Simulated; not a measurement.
# CsF6Ag, r2SCAN: a self-consistent calculation at fixed positions

Program: an electronic-structure code (development build), plane waves with its own PAW datasets. The cell is a known structure type with other elements put in, at an estimated volume. It was generated, and needn't be a real material.

## Input

Lengths are in Å, energies in eV and positions fractional. Keys for the starting density, mixing and convergence are left out.

```yaml
crystal:
  lattice:
    - [3.80596, 2.197369, 2.647374]
    - [-3.80596, 2.197369, 2.647374]
    - [0.0, -4.394747, 2.647374]
  atoms:
    - { symbol: Cs, position: [0.5, 0.5, 0.5] }
    - { symbol: F, position: [0.716, 0.789, 0.103] }
    - { symbol: F, position: [0.103, 0.716, 0.789] }
    - { symbol: F, position: [0.789, 0.103, 0.716] }
    - { symbol: F, position: [0.284, 0.211, 0.897] }
    - { symbol: F, position: [0.897, 0.284, 0.211] }
    - { symbol: F, position: [0.211, 0.897, 0.284] }
    - { symbol: Ag, position: [0.0, 0.0, 0.0] }
kpoints:
  mp_grid: { grid: [4, 4, 4], shift: [0.5, 0.5, 0.5] }
magnetization:
  spin_polarized: false
scf:
  occupations: { method: fermi_dirac, width: 0.0445 }
  lower_state_search: "off"
hamiltonian:
  pseudopotentials: { kind: paw }
  xc: r2scan
basis:
  ecutwfc: 500
```

## Result

- Free energy: -18143.0658 eV per cell, -2267.8832 eV per atom (its zero depends on the PAW datasets)
- Energy extrapolated to zero smearing: -18143.0658 eV per cell
- Valence electrons: 70
- k-points at the start of the run: 12
- Spin: not polarised

Electrons near each atom are the smooth valence density's integral over a sphere (radii in Å: Cs 1.40, F 0.96, Ag 1.40). The spheres may overlap, only waves up to 11 Å⁻¹ are summed, and the values aren't ionic charges.

| Atom | Electrons |
|---|---|
| Cs 1 | 6.69 |
| F 2 | 6.67 |
| F 3 | 6.67 |
| F 4 | 6.67 |
| F 5 | 6.67 |
| F 6 | 6.67 |
| F 7 | 6.67 |
| Ag 8 | 19.32 |

Long-wave Fourier components of the smooth valence density, as its integral over the cell times exp(-iG·r), in electrons:

| h k l | d, Å | Re | Im |
|---|---|---|---|
| 0 1 0 | 5.072 | 20.6 | 0.00 |
| 0 0 1 | 5.072 | 20.6 | 0.00 |
| 1 0 0 | 5.072 | 20.6 | 0.00 |
| 0 1 -1 | 3.806 | 15.3 | 0.00 |
| 1 0 -1 | 3.806 | 15.3 | 0.00 |
| 1 -1 0 | 3.806 | 15.3 | 0.00 |
| 0 1 1 | 3.402 | 19.2 | 0.00 |
| 1 1 0 | 3.402 | 19.2 | 0.00 |
| 1 0 1 | 3.402 | 19.2 | 0.00 |
| 1 1 -1 | 3.044 | 15.9 | 0.00 |
| 1 -1 1 | 3.044 | 15.9 | 0.00 |
| 1 -1 -1 | 3.044 | 15.9 | 0.00 |
| 1 1 1 | 2.647 | -14.7 | 0.00 |
| 0 2 0 | 2.536 | -2.26 | 0.00 |

This state isn't known to be the ground state.
